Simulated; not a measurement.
# In4Au2Ca2, a composed functional: a self-consistent calculation at fixed positions

Program: an electronic-structure code (development build), plane waves with its own PAW datasets. The cell is strained, with displaced atoms. It was generated, and needn't be a real material.

## Input

Lengths are in Å, energies in eV and positions fractional. Keys for the starting density, mixing and convergence are left out.

```yaml
crystal:
  lattice:
    - [4.482948, 0.068312, 0.049035]
    - [2.161029, -5.197795, 0.032831]
    - [-0.08163, 0.011752, -8.126699]
  atoms:
    - { symbol: In, position: [0.296531, 0.278361, 0.930121] }
    - { symbol: In, position: [0.585732, 0.72509, 0.421485] }
    - { symbol: In, position: [0.609009, 0.672239, 0.073708] }
    - { symbol: In, position: [0.314482, 0.287665, 0.568861] }
    - { symbol: Au, position: [0.780107, 0.405916, 0.777689] }
    - { symbol: Au, position: [0.231195, 0.580849, 0.256904] }
    - { symbol: Ca, position: [0.0821, 0.837724, 0.756908] }
    - { symbol: Ca, position: [0.850765, 0.172639, 0.281598] }
kpoints:
  mp_grid: { grid: [4, 4, 3], shift: [0.0, 0.5, 0.5] }
magnetization:
  spin_polarized: false
scf:
  occupations: { method: fermi_dirac }
  lower_state_search: "off"
hamiltonian:
  pseudopotentials: { kind: paw }
  xc: { exchange: { rpw86: 0.38, pbe: 0.62 }, correlation: pbesol }
basis:
  ecutwfc: 420
```

## Result

- Free energy: -52549.0211 eV per cell, -6568.6276 eV per atom (its zero depends on the PAW datasets)
- Energy extrapolated to zero smearing: -52548.9571 eV per cell
- Valence electrons: 110
- k-points at the start of the run: 24
- Spin: not polarised

Electrons near each atom are the smooth valence density's integral over a sphere (radii in Å: In 1.40, Au 1.40, Ca 1.40). The spheres may overlap, only waves up to 11 Å⁻¹ are summed, and the values aren't ionic charges.

| Atom | Electrons |
|---|---|
| In 1 | 11.65 |
| In 2 | 11.68 |
| In 3 | 11.67 |
| In 4 | 11.54 |
| Au 5 | 18.03 |
| Au 6 | 18.12 |
| Ca 7 | 8.45 |
| Ca 8 | 8.49 |

Long-wave Fourier components of the smooth valence density, as its integral over the cell times exp(-iG·r), in electrons:

| h k l | d, Å | Re | Im |
|---|---|---|---|
| 0 0 1 | 8.125 | 1.04 | -0.98 |
| 0 1 0 | 5.230 | -30.6 | -2.32 |
| 0 1 -1 | 4.405 | -24.1 | -3.47 |
| 0 1 1 | 4.391 | 15.3 | 1.29 |
| 1 0 0 | 4.165 | -7.43 | -4.93 |
| 1 1 0 | 4.074 | 2.73 | -5.71 |
| 0 0 2 | 4.063 | -18.3 | 9.91 |
| 1 0 -1 | 3.734 | 8.14 | -4.53 |
| 1 0 1 | 3.679 | -5.56 | 9.38 |
| 1 1 -1 | 3.672 | -8.98 | 0.41 |
| 1 1 1 | 3.612 | 9.55 | -8.57 |
| 0 1 -2 | 3.214 | 7.24 | -0.37 |
| 0 1 2 | 3.203 | 12.5 | -1.96 |
| 1 0 -2 | 2.935 | -17.9 | -7.06 |

This state isn't known to be the ground state.
